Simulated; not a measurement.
# BiAgCs2Br6, r2SCAN: a self-consistent calculation at fixed positions

Program: an electronic-structure code (development build), plane waves with its own PAW datasets. The cell is strained, with displaced atoms. It was generated, and needn't be a real material.

## Input

Lengths are in Å, energies in eV and positions fractional. Keys for the starting density, mixing and convergence are left out.

```yaml
crystal:
  lattice:
    - [0.006944, 5.499741, 5.493783]
    - [5.536139, -0.004049, 5.504776]
    - [5.537471, 5.512067, -0.005381]
  atoms:
    - { symbol: Bi, position: [0.994377, 0.021055, 0.987185] }
    - { symbol: Ag, position: [0.505502, 0.501209, 0.499002] }
    - { symbol: Cs, position: [0.263316, 0.233084, 0.256302] }
    - { symbol: Cs, position: [0.750407, 0.745665, 0.75556] }
    - { symbol: Br, position: [0.255296, 0.750252, 0.243967] }
    - { symbol: Br, position: [0.258136, 0.754468, 0.747327] }
    - { symbol: Br, position: [0.737729, 0.249945, 0.748495] }
    - { symbol: Br, position: [0.750865, 0.238202, 0.258272] }
    - { symbol: Br, position: [0.254994, 0.252616, 0.758748] }
    - { symbol: Br, position: [0.765218, 0.747579, 0.237389] }
kpoints:
  mp_grid: { grid: [3, 3, 3], shift: [0.0, 0.0, 0.5] }
magnetization:
  spin_polarized: false
scf:
  occupations: { method: fermi_dirac, width: 0.0334 }
  lower_state_search: "off"
hamiltonian:
  pseudopotentials: { kind: paw }
  xc: r2scan
basis:
  ecutwfc: 500
```

## Result

- Free energy: -48156.7248 eV per cell, -4815.6725 eV per atom (its zero depends on the PAW datasets)
- Energy extrapolated to zero smearing: -48156.7248 eV per cell
- Valence electrons: 94
- k-points at the start of the run: 14
- Spin: not polarised

Electrons near each atom are the smooth valence density's integral over a sphere (radii in Å: Bi 1.40, Ag 1.40, Cs 1.40, Br 1.40). The spheres may overlap, only waves up to 11 Å⁻¹ are summed, and the values aren't ionic charges.

| Atom | Electrons |
|---|---|
| Bi 1 | 12.69 |
| Ag 2 | 17.96 |
| Cs 3 | 6.67 |
| Cs 4 | 6.67 |
| Br 5 | 6.12 |
| Br 6 | 6.14 |
| Br 7 | 6.16 |
| Br 8 | 6.15 |
| Br 9 | 6.16 |
| Br 10 | 6.14 |

Long-wave Fourier components of the smooth valence density, as its integral over the cell times exp(-iG·r), in electrons:

| h k l | d, Å | Re | Im |
|---|---|---|---|
| 0 0 1 | 6.375 | -4.14 | 0.88 |
| 0 1 0 | 6.373 | -3.77 | -1.37 |
| 1 1 1 | 6.366 | -5.18 | 0.41 |
| 1 0 0 | 6.356 | -5.70 | 0.97 |
| 0 1 1 | 5.533 | 26.9 | -0.68 |
| 1 0 1 | 5.508 | 26.9 | 0.33 |
| 1 1 0 | 5.502 | 26.8 | -1.26 |
| 1 1 2 | 3.907 | 24.9 | -0.84 |
| 1 2 1 | 3.904 | 24.9 | -0.80 |
| 1 -1 0 | 3.901 | 24.8 | -0.03 |
| 1 0 -1 | 3.900 | 25.0 | -0.39 |
| 0 1 -1 | 3.898 | 24.7 | -0.69 |
| 2 1 1 | 3.887 | 25.0 | -1.38 |
| 1 2 2 | 3.335 | -6.18 | -0.05 |

This state isn't known to be the ground state.
